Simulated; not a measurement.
# Cl4Nb2S4Se, r2SCAN: a self-consistent calculation at fixed positions

Program: an electronic-structure code (development build), plane waves with its own PAW datasets. The cell is a crystal's, with a point defect. It was generated, and needn't be a real material.

## Input

Lengths are in Å, energies in eV and positions fractional. Keys for the starting density, mixing and convergence are left out.

```yaml
crystal:
  lattice:
    - [6.454915, 0.192531, -0.224492]
    - [3.05739, -5.783455, 0.082428]
    - [2.696222, 0.293022, -6.332383]
  atoms:
    - { symbol: Cl, position: [0.428627, 0.594475, 0.237114] }
    - { symbol: Cl, position: [0.979541, 0.5927, 0.763791] }
    - { symbol: Cl, position: [0.565127, 0.417703, 0.774687] }
    - { symbol: Cl, position: [0.01469, 0.409981, 0.240233] }
    - { symbol: Nb, position: [0.130293, 0.739354, 0.999674] }
    - { symbol: Nb, position: [0.874269, 0.257231, 0.991627] }
    - { symbol: S, position: [0.853969, 0.004587, 0.323161] }
    - { symbol: S, position: [0.143487, 0.99707, 0.671029] }
    - { symbol: S, position: [0.662023, 0.003612, 0.141594] }
    - { symbol: S, position: [0.340037, 0.006057, 0.847486] }
    - { symbol: Se, position: [0.604827, 0.787413, 0.492531] }
kpoints:
  mp_grid: { grid: [4, 3, 3], shift: [0.5, 0.0, 0.5] }
magnetization:
  spin_polarized: false
scf:
  occupations: { method: gaussian, width: 0.0156 }
  lower_state_search: "off"
hamiltonian:
  pseudopotentials: { kind: paw }
  xc: r2scan
total_charge: 1
basis:
  ecutwfc: 500
```

## Result

- Free energy: -22577.2017 eV per cell, -2052.4729 eV per atom (its zero depends on the PAW datasets)
- Energy extrapolated to zero smearing: -22577.2011 eV per cell
- Valence electrons: 93
- k-points at the start of the run: 18
- Spin: not polarised

Electrons near each atom are the smooth valence density's integral over a sphere (radii in Å: Cl 1.28, Nb 1.40, S 1.32, Se 1.40). The spheres may overlap, only waves up to 11 Å⁻¹ are summed, and the values aren't ionic charges.

| Atom | Electrons |
|---|---|
| Cl 1 | 6.16 |
| Cl 2 | 6.17 |
| Cl 3 | 6.19 |
| Cl 4 | 6.16 |
| Nb 5 | 11.11 |
| Nb 6 | 11.17 |
| S 7 | 5.45 |
| S 8 | 5.44 |
| S 9 | 5.45 |
| S 10 | 5.44 |
| Se 11 | 14.86 |

Long-wave Fourier components of the smooth valence density, as its integral over the cell times exp(-iG·r), in electrons:

| h k l | d, Å | Re | Im |
|---|---|---|---|
| 0 0 1 | 6.225 | 10.9 | -0.01 |
| 0 1 0 | 5.862 | 1.34 | 13.9 |
| 1 0 0 | 5.291 | 4.76 | 8.28 |
| 1 0 1 | 5.227 | 25.6 | -7.28 |
| 1 1 0 | 5.179 | 4.92 | -8.69 |
| 1 1 1 | 4.896 | 24.5 | 9.23 |
| 0 1 -1 | 4.414 | -5.08 | -12.6 |
| 0 1 1 | 4.136 | -3.43 | -12.7 |
| 1 1 -1 | 3.441 | 12.5 | 7.18 |
| 1 0 -1 | 3.401 | 11.6 | -7.43 |
| 1 0 2 | 3.350 | -1.59 | 6.36 |
| 1 -1 1 | 3.340 | 1.15 | -10.3 |
| 1 -1 0 | 3.290 | -7.31 | 10.8 |
| 2 1 1 | 3.220 | -3.11 | -0.33 |

This state isn't known to be the ground state.
